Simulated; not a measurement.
# Bi2Au4, PBE: a self-consistent calculation at fixed positions

Program: an electronic-structure code (development build), plane waves with its own PAW datasets. The cell is strained, with displaced atoms. It was generated, and needn't be a real material.

## Input

Lengths are in Å, energies in eV and positions fractional. Keys for the starting density, mixing and convergence are left out.

```yaml
crystal:
  lattice:
    - [-0.041507, 3.947262, 4.001917]
    - [3.97897, -0.029168, 3.989577]
    - [3.931125, 3.887078, 0.018676]
  atoms:
    - { symbol: Bi, position: [0.037493, 0.984622, 0.995904] }
    - { symbol: Bi, position: [0.281721, 0.250062, 0.222526] }
    - { symbol: Au, position: [0.604444, 0.65823, 0.608216] }
    - { symbol: Au, position: [0.143647, 0.611467, 0.604642] }
    - { symbol: Au, position: [0.646459, 0.610089, 0.134324] }
    - { symbol: Au, position: [0.60623, 0.113445, 0.600639] }
kpoints:
  mp_grid: { grid: [4, 4, 4], shift: [0.0, 0.0, 0.5] }
magnetization:
  spin_polarized: false
scf:
  occupations: { method: fermi_dirac }
  lower_state_search: "off"
hamiltonian:
  pseudopotentials: { kind: paw }
  xc: pbe
basis:
  ecutwfc: 420
```

## Result

- Free energy: -77390.0895 eV per cell, -12898.3483 eV per atom (its zero depends on the PAW datasets)
- Energy extrapolated to zero smearing: -77390.0638 eV per cell
- Valence electrons: 106
- k-points at the start of the run: 32
- Spin: not polarised

Electrons near each atom are the smooth valence density's integral over a sphere (radii in Å: Bi 1.40, Au 1.40). The spheres may overlap, only waves up to 11 Å⁻¹ are summed, and the values aren't ionic charges.

| Atom | Electrons |
|---|---|
| Bi 1 | 12.72 |
| Bi 2 | 12.73 |
| Au 3 | 17.97 |
| Au 4 | 17.90 |
| Au 5 | 17.93 |
| Au 6 | 17.97 |

Long-wave Fourier components of the smooth valence density, as its integral over the cell times exp(-iG·r), in electrons:

| h k l | d, Å | Re | Im |
|---|---|---|---|
| 1 0 0 | 4.622 | -15.4 | 5.60 |
| 0 1 0 | 4.603 | -9.28 | 12.5 |
| 1 1 1 | 4.557 | -6.32 | -14.4 |
| 0 0 1 | 4.529 | -13.2 | 5.96 |
| 1 1 0 | 3.986 | -3.87 | 0.39 |
| 0 1 1 | 3.975 | -2.08 | -0.47 |
| 1 0 1 | 3.931 | 9.45 | -1.16 |
| 1 -1 0 | 2.827 | 13.4 | -0.93 |
| 1 2 1 | 2.817 | 15.5 | -0.86 |
| 1 0 -1 | 2.812 | 14.2 | -1.12 |
| 2 1 1 | 2.810 | 12.6 | -3.22 |
| 0 1 -1 | 2.788 | 13.9 | -5.38 |
| 1 1 2 | 2.764 | 12.8 | 8.30 |
| 1 -1 -1 | 2.411 | 26.0 | 10.8 |

This state isn't known to be the ground state.
